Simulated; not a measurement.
# B4Ho, r2SCAN: a self-consistent calculation at fixed positions

Program: an electronic-structure code (development build), plane waves with its own PAW datasets. The cell is a crystal's, with a point defect. It was generated, and needn't be a real material.

## Input

Lengths are in Å, energies in eV and positions fractional. Keys for the starting density, mixing and convergence are left out.

```yaml
crystal:
  lattice:
    - [3.336212, -0.136419, -3.740111]
    - [-1.680644, 2.826675, 0.09087]
    - [3.274767, 0.071988, 3.687239]
  atoms:
    - { symbol: B, position: [0.435809, 0.702844, 0.90445] }
    - { symbol: B, position: [0.917264, 0.652948, 0.440991] }
    - { symbol: B, position: [0.102851, 0.351763, 0.56498] }
    - { symbol: B, position: [0.575865, 0.333538, 0.093355] }
    - { symbol: Ho, position: [0.002441, 0.953644, 0.982539] }
kpoints:
  mp_grid: { grid: [4, 6, 4], shift: [0.0, 0.0, 0.0] }
magnetization:
  spin_polarized: false
scf:
  occupations: { method: fermi_dirac }
  lower_state_search: standard
hamiltonian:
  pseudopotentials: { kind: paw }
  xc: r2scan
basis:
  ecutwfc: 500
```

## Result

- Free energy: -11952.2249 eV per cell, -2390.4450 eV per atom (its zero depends on the PAW datasets)
- Energy extrapolated to zero smearing: -11952.0450 eV per cell
- Valence electrons: 33
- k-points at the start of the run: 52
- Spin: not polarised

Electrons near each atom are the smooth valence density's integral over a sphere (radii in Å: B 1.15, Ho 1.40). The spheres may overlap, only waves up to 11 Å⁻¹ are summed, and the values aren't ionic charges.

| Atom | Electrons |
|---|---|
| B 1 | 2.80 |
| B 2 | 2.79 |
| B 3 | 2.81 |
| B 4 | 2.77 |
| Ho 5 | 19.07 |

Long-wave Fourier components of the smooth valence density, as the integral over the cell of the density times exp(-iG·r), in electrons:

| h k l | d, Å | Re | Im |
|---|---|---|---|
| 0 0 1 | 4.526 | 16.2 | 1.94 |
| 1 0 0 | 4.463 | 16.3 | -0.34 |
| 1 0 -1 | 3.709 | 8.04 | -1.62 |
| 1 -1 0 | 3.067 | 12.8 | -4.16 |
| 0 1 -1 | 2.942 | 14.2 | 2.38 |
| 1 -1 1 | 2.872 | 10.7 | -2.65 |
| 1 0 1 | 2.825 | 10.3 | 1.38 |
| 0 1 0 | 2.807 | 10.1 | 3.88 |
| 2 -1 0 | 2.318 | 11.9 | -3.50 |
| 1 -1 -1 | 2.300 | 11.4 | -4.37 |
| 1 0 -2 | 2.277 | 10.6 | -2.42 |
| 0 0 2 | 2.263 | 12.1 | 2.28 |
| 2 0 -1 | 2.253 | 10.6 | -1.49 |
| 2 0 0 | 2.231 | 12.1 | -0.45 |

This state isn't known to be the ground state. Spin polarisation was switched off, and a magnetic state may lie much lower.
